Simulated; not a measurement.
# Pd2F12Ca, a composed functional: a self-consistent calculation at fixed positions

Program: an electronic-structure code (development build), plane waves with its own PAW datasets. The cell is a known structure type with other elements put in, at an estimated volume. It was generated, and needn't be a real material.

## Input

Lengths are in Å, energies in eV and positions fractional. Keys for the starting density, mixing and convergence are left out.

```yaml
crystal:
  lattice:
    - [4.905727, 0.0, 0.0]
    - [0.0, 4.905727, 0.0]
    - [0.0, 0.0, 8.23779]
  atoms:
    - { symbol: Pd, position: [0.0, 0.5, 0.278] }
    - { symbol: Pd, position: [0.5, 0.0, 0.722] }
    - { symbol: F, position: [0.262, 0.762, 0.278] }
    - { symbol: F, position: [0.762, 0.738, 0.722] }
    - { symbol: F, position: [0.738, 0.238, 0.278] }
    - { symbol: F, position: [0.238, 0.262, 0.722] }
    - { symbol: F, position: [0.0, 0.5, 0.057] }
    - { symbol: F, position: [0.5, 0.0, 0.943] }
    - { symbol: F, position: [0.0, 0.5, 0.499] }
    - { symbol: F, position: [0.5, 0.0, 0.501] }
    - { symbol: Ca, position: [0.0, 0.0, 0.0] }
    - { symbol: F, position: [0.262, 0.238, 0.278] }
    - { symbol: F, position: [0.238, 0.738, 0.722] }
    - { symbol: F, position: [0.738, 0.762, 0.278] }
    - { symbol: F, position: [0.762, 0.262, 0.722] }
kpoints:
  mp_grid: { grid: [4, 4, 3], shift: [0.5, 0.5, 0.5] }
magnetization:
  spin_polarized: false
scf:
  occupations: { method: fermi_dirac }
  lower_state_search: "off"
hamiltonian:
  pseudopotentials: { kind: paw }
  xc: { exchange: rpbe, correlation: lyp }
basis:
  ecutwfc: 420
```

## Result

- Free energy: -25502.8078 eV per cell, -1700.1872 eV per atom (its zero depends on the PAW datasets)
- Energy extrapolated to zero smearing: -25502.6561 eV per cell
- Valence electrons: 130
- k-points at the start of the run: 6
- Spin: not polarised

Electrons near each atom are the smooth valence density's integral over a sphere (radii in Å: Pd 1.40, F 0.96, Ca 1.40). The spheres may overlap, only waves up to 11 Å⁻¹ are summed, and the values aren't ionic charges.

| Atom | Electrons |
|---|---|
| Pd 1 | 19.21 |
| Pd 2 | 19.21 |
| F 3 | 6.70 |
| F 4 | 6.70 |
| F 5 | 6.70 |
| F 6 | 6.70 |
| F 7 | 6.79 |
| F 8 | 6.79 |
| F 9 | 6.65 |
| F 10 | 6.65 |
| Ca 11 | 8.20 |
| F 12 | 6.70 |
| F 13 | 6.70 |
| F 14 | 6.70 |
| F 15 | 6.70 |

Long-wave Fourier components of the smooth valence density, as its integral over the cell times exp(-iG·r), in electrons:

| h k l | d, Å | Re | Im |
|---|---|---|---|
| 0 0 1 | 8.238 | -7.54 | 0.00 |
| 0 1 0 | 4.906 | 7.36 | 0.00 |
| 1 0 0 | 4.906 | 7.36 | 0.00 |
| 0 1 1 | 4.215 | 6.84 | 27.8 |
| 0 1 -1 | 4.215 | 6.84 | -27.8 |
| 1 0 1 | 4.215 | 6.84 | -27.8 |
| 1 0 -1 | 4.215 | 6.84 | 27.8 |
| 0 0 2 | 4.119 | -43.2 | 0.00 |
| 1 1 0 | 3.469 | -42.0 | 0.00 |
| 1 -1 0 | 3.469 | -42.0 | 0.00 |
| 1 1 1 | 3.197 | 10.5 | 0.00 |
| 1 1 -1 | 3.197 | 10.5 | 0.00 |
| 1 -1 1 | 3.197 | 10.5 | 0.00 |
| 1 -1 -1 | 3.197 | 10.5 | 0.00 |

This state isn't known to be the ground state.
